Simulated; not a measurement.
# Er2Cs2Se6Zn2, PBEsol: a self-consistent calculation at fixed positions

Program: an electronic-structure code (development build), plane waves with its own PAW datasets. The cell is disordered. It was generated, and needn't be a real material.

## Input

Lengths are in Å, energies in eV and positions fractional. Keys for the starting density, mixing and convergence are left out.

```yaml
crystal:
  lattice:
    - [7.446187, -0.851241, -0.173682]
    - [-0.517906, 8.070546, -0.151001]
    - [0.641477, 0.9284, 6.564163]
  atoms:
    - { symbol: Er, position: [0.102051, 0.459612, 0.572821] }
    - { symbol: Er, position: [0.121913, 0.16116, 0.22696] }
    - { symbol: Cs, position: [0.782413, 0.786133, 0.535496] }
    - { symbol: Cs, position: [0.486258, 0.915457, 0.032051] }
    - { symbol: Se, position: [0.303945, 0.500721, 0.963917] }
    - { symbol: Se, position: [0.958015, 0.848068, 0.010215] }
    - { symbol: Se, position: [0.83448, 0.520186, 0.163546] }
    - { symbol: Se, position: [0.171433, 0.109205, 0.769666] }
    - { symbol: Se, position: [0.472294, 0.507136, 0.309136] }
    - { symbol: Se, position: [0.623857, 0.226826, 0.342029] }
    - { symbol: Zn, position: [0.35359, 0.931496, 0.53686] }
    - { symbol: Zn, position: [0.715161, 0.385603, 0.827272] }
kpoints:
  mp_grid: { grid: [3, 3, 3], shift: [0.0, 0.5, 0.0] }
magnetization:
  spin_polarized: false
scf:
  occupations: { method: fermi_dirac }
  lower_state_search: "off"
hamiltonian:
  pseudopotentials: { kind: paw }
  xc: pbesol
basis:
  ecutwfc: 420
```

## Result

- Free energy: -74227.4082 eV per cell, -6185.6174 eV per atom (its zero depends on the PAW datasets)
- Energy extrapolated to zero smearing: -74226.7574 eV per cell
- Valence electrons: 182
- k-points at the start of the run: 14
- Spin: not polarised

Electrons near each atom are the smooth valence density's integral over a sphere (radii in Å: Er 1.40, Cs 1.40, Se 1.40, Zn 1.40). The spheres may overlap, only waves up to 11 Å⁻¹ are summed, and the values aren't ionic charges.

| Atom | Electrons |
|---|---|
| Er 1 | 19.88 |
| Er 2 | 19.89 |
| Cs 3 | 6.68 |
| Cs 4 | 6.68 |
| Se 5 | 14.83 |
| Se 6 | 14.88 |
| Se 7 | 14.84 |
| Se 8 | 14.90 |
| Se 9 | 14.82 |
| Se 10 | 14.81 |
| Zn 11 | 10.96 |
| Zn 12 | 10.90 |

Long-wave Fourier components of the smooth valence density, as its integral over the cell times exp(-iG·r), in electrons:

| h k l | d, Å | Re | Im |
|---|---|---|---|
| 0 1 0 | 7.897 | -21.5 | -23.5 |
| 1 0 0 | 7.356 | 14.3 | -20.0 |
| 0 0 1 | 6.596 | 4.73 | -19.8 |
| 1 -1 0 | 5.959 | 18.5 | -11.6 |
| 0 1 1 | 5.411 | -7.97 | 17.3 |
| 1 0 1 | 5.116 | 25.7 | 16.7 |
| 1 1 0 | 4.947 | -4.46 | -13.6 |
| 0 1 -1 | 4.774 | 9.38 | 3.51 |
| 1 0 -1 | 4.729 | -4.21 | -4.75 |
| 1 -1 -1 | 4.493 | 28.6 | 3.13 |
| 1 -1 1 | 4.354 | 18.1 | -20.9 |
| 1 1 1 | 4.236 | 14.5 | -5.97 |
| 0 2 0 | 3.949 | 36.4 | 7.44 |
| 1 -2 0 | 3.782 | 14.3 | -20.0 |

This state isn't known to be the ground state.
